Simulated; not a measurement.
# Sr4Au4In2, PBE0: a self-consistent calculation at fixed positions

Program: an electronic-structure code (development build), plane waves with its own PAW datasets. The cell is a known structure type with other elements put in, then strained and with its atoms displaced. It was generated, and needn't be a real material.

## Input

Lengths are in Å, energies in eV and positions fractional. Keys for the starting density, mixing and convergence are left out.

```yaml
crystal:
  lattice:
    - [-0.005849, 6.169116, -0.000176]
    - [5.433968, -3.08964, -0.000904]
    - [2.036146, -0.001669, -8.236914]
  atoms:
    - { symbol: Sr, position: [0.490261, 0.672919, 0.639615] }
    - { symbol: Sr, position: [0.789804, 0.287715, 0.838647] }
    - { symbol: Sr, position: [0.526715, 0.279665, 0.370251] }
    - { symbol: Sr, position: [0.211232, 0.713114, 0.122645] }
    - { symbol: Au, position: [0.243791, 0.262127, 0.96982] }
    - { symbol: Au, position: [0.007778, 0.736045, 0.481007] }
    - { symbol: Au, position: [0.711275, 0.732756, 0.006607] }
    - { symbol: Au, position: [0.00338, 0.272475, 0.481641] }
    - { symbol: In, position: [0.152924, 0.00428, 0.769178] }
    - { symbol: In, position: [0.836523, 0.993064, 0.246542] }
kpoints:
  mp_grid: { grid: [2, 2, 1], shift: [0, 0, 0] }
magnetization:
  spin_polarized: false
scf:
  occupations: { method: fermi_dirac, width: 0.0406 }
hamiltonian:
  pseudopotentials: { kind: paw }
  xc: pbe0
basis:
  ecutwfc: 420
```

## Result

The hybrid ran on the mesh above. Its free energy and density were then corrected to a 4×4×3 mesh, by adding the change that a PBE run showed between the two meshes.

- Free energy: -77992.0176 eV per cell, -7799.2018 eV per atom (its zero depends on the PAW datasets)
- Valence electrons: 142
- k-points at the start of the run: 4
- Spin: not polarised

Electrons near each atom are the smooth valence density's integral over a sphere (radii in Å: Sr 1.40, Au 1.40, In 1.40). The spheres may overlap, only waves up to 11 Å⁻¹ are summed, and the values aren't ionic charges.

| Atom | Electrons |
|---|---|
| Sr 1 | 8.02 |
| Sr 2 | 8.02 |
| Sr 3 | 8.01 |
| Sr 4 | 8.02 |
| Au 5 | 17.97 |
| Au 6 | 17.86 |
| Au 7 | 17.88 |
| Au 8 | 17.87 |
| In 9 | 11.59 |
| In 10 | 11.51 |

Long-wave Fourier components of the smooth valence density, as its integral over the cell times exp(-iG·r), in electrons:

| h k l | d, Å | Re | Im |
|---|---|---|---|
| 0 0 1 | 8.236 | 0.91 | 0.06 |
| 1 -1 0 | 5.329 | 28.7 | 3.80 |
| 1 0 0 | 5.320 | 29.8 | -0.46 |
| 0 1 0 | 5.272 | 6.42 | -0.45 |
| 0 1 1 | 5.022 | 8.38 | 0.54 |
| 1 -1 -1 | 4.744 | 18.6 | -0.45 |
| 1 0 1 | 4.739 | -10.8 | -4.60 |
| 1 -1 1 | 4.245 | 30.4 | 7.48 |
| 1 0 -1 | 4.241 | -32.4 | 1.20 |
| 0 0 2 | 4.118 | 33.7 | 12.4 |
| 0 1 -1 | 4.023 | -1.92 | 3.31 |
| 0 1 2 | 3.706 | 5.30 | 5.21 |
| 1 -1 -2 | 3.469 | 2.34 | -0.26 |
| 1 0 2 | 3.466 | 11.6 | 4.13 |

This state isn't known to be the ground state.
